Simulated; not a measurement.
# Pt2Tl4, HSE06: a self-consistent calculation at fixed positions

Program: an electronic-structure code (development build), plane waves with its own PAW datasets. The cell is strained, with displaced atoms. It was generated, and needn't be a real material.

## Input

Lengths are in Å, energies in eV and positions fractional. Keys for the starting density, mixing and convergence are left out.

```yaml
crystal:
  lattice:
    - [-0.000461, -3.9e-05, 5.44357]
    - [3.337201, -3.337045, 2.721526]
    - [3.337197, 3.336579, -2.722091]
  atoms:
    - { symbol: Pt, position: [0.250889, 0.04388, 0.028719] }
    - { symbol: Pt, position: [0.778363, 0.979962, 0.064474] }
    - { symbol: Tl, position: [0.642716, 0.558696, 0.827102] }
    - { symbol: Tl, position: [0.188097, 0.158997, 0.530025] }
    - { symbol: Tl, position: [0.348442, 0.507451, 0.256507] }
    - { symbol: Tl, position: [0.799842, 0.798036, 0.462951] }
kpoints:
  mp_grid: { grid: [3, 2, 2], shift: [0, 0, 0] }
magnetization:
  spin_polarized: false
scf:
  occupations: { method: fermi_dirac }
hamiltonian:
  pseudopotentials: { kind: paw }
  xc: hse06
basis:
  ecutwfc: 420
```

## Result

The hybrid ran on the mesh above. Its free energy and density were then corrected to a 4×4×4 mesh, by adding the change that a PBE run showed between the two meshes.

- Free energy: -70839.8200 eV per cell, -11806.6367 eV per atom (its zero depends on the PAW datasets)
- Valence electrons: 88
- k-points at the start of the run: 8
- Spin: not polarised

Electrons near each atom are the smooth valence density's integral over a sphere (radii in Å: Pt 1.40, Tl 1.40). The spheres may overlap, only waves up to 11 Å⁻¹ are summed, and the values aren't ionic charges.

| Atom | Electrons |
|---|---|
| Pt 1 | 17.19 |
| Pt 2 | 17.24 |
| Tl 3 | 11.47 |
| Tl 4 | 11.43 |
| Tl 5 | 11.46 |
| Tl 6 | 11.51 |

Long-wave Fourier components of the smooth valence density, as its integral over the cell times exp(-iG·r), in electrons:

| h k l | d, Å | Re | Im |
|---|---|---|---|
| 0 1 0 | 4.720 | 17.8 | 2.95 |
| 0 0 1 | 4.719 | 12.7 | -9.87 |
| 1 0 -1 | 4.219 | 0.91 | 3.07 |
| 1 1 -1 | 4.218 | -10.3 | -0.44 |
| 1 0 0 | 4.218 | -2.34 | -0.29 |
| 1 1 0 | 4.218 | -7.44 | -3.21 |
| 0 1 1 | 3.337 | 13.7 | -6.54 |
| 0 1 -1 | 3.337 | 12.1 | 3.87 |
| 2 1 -1 | 2.722 | 4.28 | 2.94 |
| 1 -1 -1 | 2.618 | -13.8 | -0.61 |
| 1 0 -2 | 2.617 | 14.7 | 4.18 |
| 1 -1 0 | 2.617 | 25.3 | 0.72 |
| 1 2 0 | 2.617 | -19.8 | -0.53 |
| 1 2 -1 | 2.617 | 13.2 | 1.62 |

This state isn't known to be the ground state.
